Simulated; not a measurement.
# KScS2, r2SCANh: a self-consistent calculation at fixed positions

Program: an electronic-structure code (development build), plane waves with its own PAW datasets. The cell is strained, with displaced atoms. It was generated, and needn't be a real material.

## Input

Lengths are in Å, energies in eV and positions fractional. Keys for the starting density, mixing and convergence are left out.

```yaml
crystal:
  lattice:
    - [3.923129, -0.001762, -0.008622]
    - [-1.96309, 3.36414, -0.02179]
    - [-0.015364, -2.29943, 7.474568]
  atoms:
    - { symbol: K, position: [0.037683, 0.999167, 0.952273] }
    - { symbol: Sc, position: [0.476467, 0.973476, 0.499643] }
    - { symbol: S, position: [0.294793, 0.468192, 0.648203] }
    - { symbol: S, position: [0.859213, 0.506961, 0.330052] }
kpoints:
  mp_grid: { grid: [3, 3, 2], shift: [0, 0, 0] }
magnetization:
  spin_polarized: false
scf:
  occupations: { method: fermi_dirac }
hamiltonian:
  pseudopotentials: { kind: paw }
  xc: r2scanh
basis:
  ecutwfc: 500
```

## Result

The hybrid ran on the mesh above. Its free energy and density were then corrected to a 5×6×3 mesh, by adding the change that an r2SCAN run showed between the two meshes.

- Free energy: -5501.2363 eV per cell, -1375.3091 eV per atom (its zero depends on the PAW datasets)
- Valence electrons: 32
- k-points at the start of the run: 10
- Spin: not polarised

Electrons near each atom are the smooth valence density's integral over a sphere (radii in Å: K 1.40, Sc 1.40, S 1.32). The spheres may overlap, only waves up to 11 Å⁻¹ are summed, and the values aren't ionic charges.

| Atom | Electrons |
|---|---|
| K 1 | 7.83 |
| Sc 2 | 9.78 |
| S 3 | 5.55 |
| S 4 | 5.47 |

Long-wave Fourier components of the smooth valence density, as its integral over the cell times exp(-iG·r), in electrons:

| h k l | d, Å | Re | Im |
|---|---|---|---|
| 0 0 1 | 7.456 | -8.04 | 1.87 |
| 0 0 2 | 3.728 | 9.05 | 2.95 |
| 1 -1 0 | 3.350 | -1.85 | -0.91 |
| 1 0 0 | 3.344 | -0.19 | -2.95 |
| 0 1 -1 | 3.333 | 1.41 | -2.68 |
| 1 0 -1 | 3.252 | 6.35 | 1.30 |
| 1 -1 1 | 3.248 | 7.75 | 2.58 |
| 0 1 0 | 3.207 | 5.85 | 0.70 |
| 0 1 -2 | 2.902 | 12.8 | -1.93 |
| 1 -1 -1 | 2.894 | 13.9 | -5.28 |
| 1 0 1 | 2.883 | 14.1 | -0.28 |
| 1 0 -2 | 2.716 | 0.25 | -6.36 |
| 1 -1 2 | 2.707 | 2.27 | -0.11 |
| 0 1 1 | 2.668 | 1.41 | 0.73 |

This state isn't known to be the ground state.
